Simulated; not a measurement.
# Br2OTl4, r2SCAN: a self-consistent calculation at fixed positions

Program: an electronic-structure code (development build), plane waves with its own PAW datasets. The cell is a known structure type with other elements put in, at an estimated volume. It was generated, and needn't be a real material.

## Input

Lengths are in Å, energies in eV and positions fractional. Keys for the starting density, mixing and convergence are left out.

```yaml
crystal:
  lattice:
    - [0.0, 4.925509, 0.0]
    - [4.925509, 0.0, 0.0]
    - [2.462754, 2.462754, -7.803548]
  atoms:
    - { symbol: Br, position: [0.35614, 0.35614, 0.28772] }
    - { symbol: Br, position: [0.64386, 0.64386, 0.71228] }
    - { symbol: O, position: [0.0, 0.0, 0.0] }
    - { symbol: Tl, position: [0.15489, 0.15489, 0.69022] }
    - { symbol: Tl, position: [0.84511, 0.84511, 0.30978] }
    - { symbol: Tl, position: [0.5, 0.0, 0.0] }
    - { symbol: Tl, position: [0.0, 0.5, 0.0] }
kpoints:
  mp_grid: { grid: [4, 4, 3], shift: [0.0, 0.0, 0.5] }
magnetization:
  spin_polarized: false
scf:
  occupations: { method: fermi_dirac }
  lower_state_search: "off"
hamiltonian:
  pseudopotentials: { kind: paw }
  xc: r2scan
basis:
  ecutwfc: 500
```

## Result

- Free energy: -51990.1390 eV per cell, -7427.1627 eV per atom (its zero depends on the PAW datasets)
- Energy extrapolated to zero smearing: -51990.1094 eV per cell
- Valence electrons: 72
- k-points at the start of the run: 17
- Spin: not polarised

Electrons near each atom are the smooth valence density's integral over a sphere (radii in Å: Br 1.40, O 0.95, Tl 1.40). The spheres may overlap, only waves up to 11 Å⁻¹ are summed, and the values aren't ionic charges.

| Atom | Electrons |
|---|---|
| Br 1 | 6.07 |
| Br 2 | 6.07 |
| O 3 | 5.63 |
| Tl 4 | 11.20 |
| Tl 5 | 11.20 |
| Tl 6 | 11.26 |
| Tl 7 | 11.26 |

Long-wave Fourier components of the smooth valence density, as its integral over the cell times exp(-iG·r), in electrons:

| h k l | d, Å | Re | Im |
|---|---|---|---|
| 0 0 1 | 7.803 | 17.6 | 0.00 |
| 0 1 0 | 4.697 | 10.3 | 0.00 |
| 0 1 1 | 4.697 | 10.3 | 0.00 |
| 1 0 0 | 4.697 | 10.3 | 0.00 |
| 1 0 1 | 4.697 | 10.3 | 0.00 |
| 0 0 2 | 3.902 | 2.58 | 0.00 |
| 0 1 2 | 3.577 | -3.96 | 0.00 |
| 1 0 2 | 3.577 | -3.96 | 0.00 |
| 0 1 -1 | 3.577 | -3.96 | 0.00 |
| 1 0 -1 | 3.577 | -3.96 | 0.00 |
| 1 1 1 | 3.483 | 12.3 | 0.00 |
| 1 -1 0 | 3.483 | 12.3 | 0.00 |
| 1 1 2 | 3.180 | -17.0 | 0.00 |
| 1 1 0 | 3.180 | -17.0 | 0.00 |

This state isn't known to be the ground state.
